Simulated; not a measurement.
# NaRu, PBE: a self-consistent calculation at fixed positions

Program: an electronic-structure code (development build), plane waves with its own PAW datasets. The cell is a known structure type with other elements put in, then strained and with its atoms displaced. It was generated, and needn't be a real material.

## Input

Lengths are in Å, energies in eV and positions fractional. Keys for the starting density, mixing and convergence are left out.

```yaml
crystal:
  lattice:
    - [3.461863, -0.000119, 0.00024]
    - [-0.000119, 3.462456, -0.001383]
    - [0.00024, -0.001383, 3.463172]
  atoms:
    - { symbol: Na, position: [0.992224, 0.022163, 0.004696] }
    - { symbol: Ru, position: [0.475694, 0.427317, 0.489983] }
kpoints:
  mp_grid: { grid: [5, 5, 5], shift: [0.0, 0.0, 0.0] }
magnetization:
  spin_polarized: false
scf:
  occupations: { method: fermi_dirac }
  lower_state_search: "off"
hamiltonian:
  pseudopotentials: { kind: paw }
  xc: pbe
basis:
  ecutwfc: 420
```

## Result

- Free energy: -7361.7886 eV per cell, -3680.8943 eV per atom (its zero depends on the PAW datasets)
- Energy extrapolated to zero smearing: -7361.7125 eV per cell
- Valence electrons: 25
- k-points at the start of the run: 63
- Spin: not polarised

Electrons near each atom are the smooth valence density's integral over a sphere (radii in Å: Na 1.40, Ru 1.40). The spheres may overlap, only waves up to 11 Å⁻¹ are summed, and the values aren't ionic charges.

| Atom | Electrons |
|---|---|
| Na 1 | 8.51 |
| Ru 2 | 14.67 |

Long-wave Fourier components of the smooth valence density, as its integral over the cell times exp(-iG·r), in electrons:

| h k l | d, Å | Re | Im |
|---|---|---|---|
| 0 0 1 | 3.463 | -3.76 | -0.89 |
| 0 1 0 | 3.462 | -2.73 | -5.76 |
| 1 0 0 | 3.462 | -3.65 | -1.30 |
| 0 1 -1 | 2.450 | 13.2 | 2.33 |
| 1 0 1 | 2.449 | 13.6 | 1.79 |
| 1 -1 0 | 2.448 | 13.4 | -1.21 |
| 1 0 -1 | 2.448 | 13.8 | 1.17 |
| 1 1 0 | 2.448 | 12.4 | 3.91 |
| 0 1 1 | 2.448 | 12.7 | 2.86 |
| 1 -1 1 | 2.000 | -0.44 | 2.24 |
| 1 1 -1 | 2.000 | 0.31 | -3.36 |
| 1 1 1 | 1.999 | 0.70 | -4.27 |
| 1 -1 -1 | 1.998 | -0.27 | 3.24 |
| 0 0 2 | 1.732 | 9.10 | 0.28 |

This state isn't known to be the ground state.
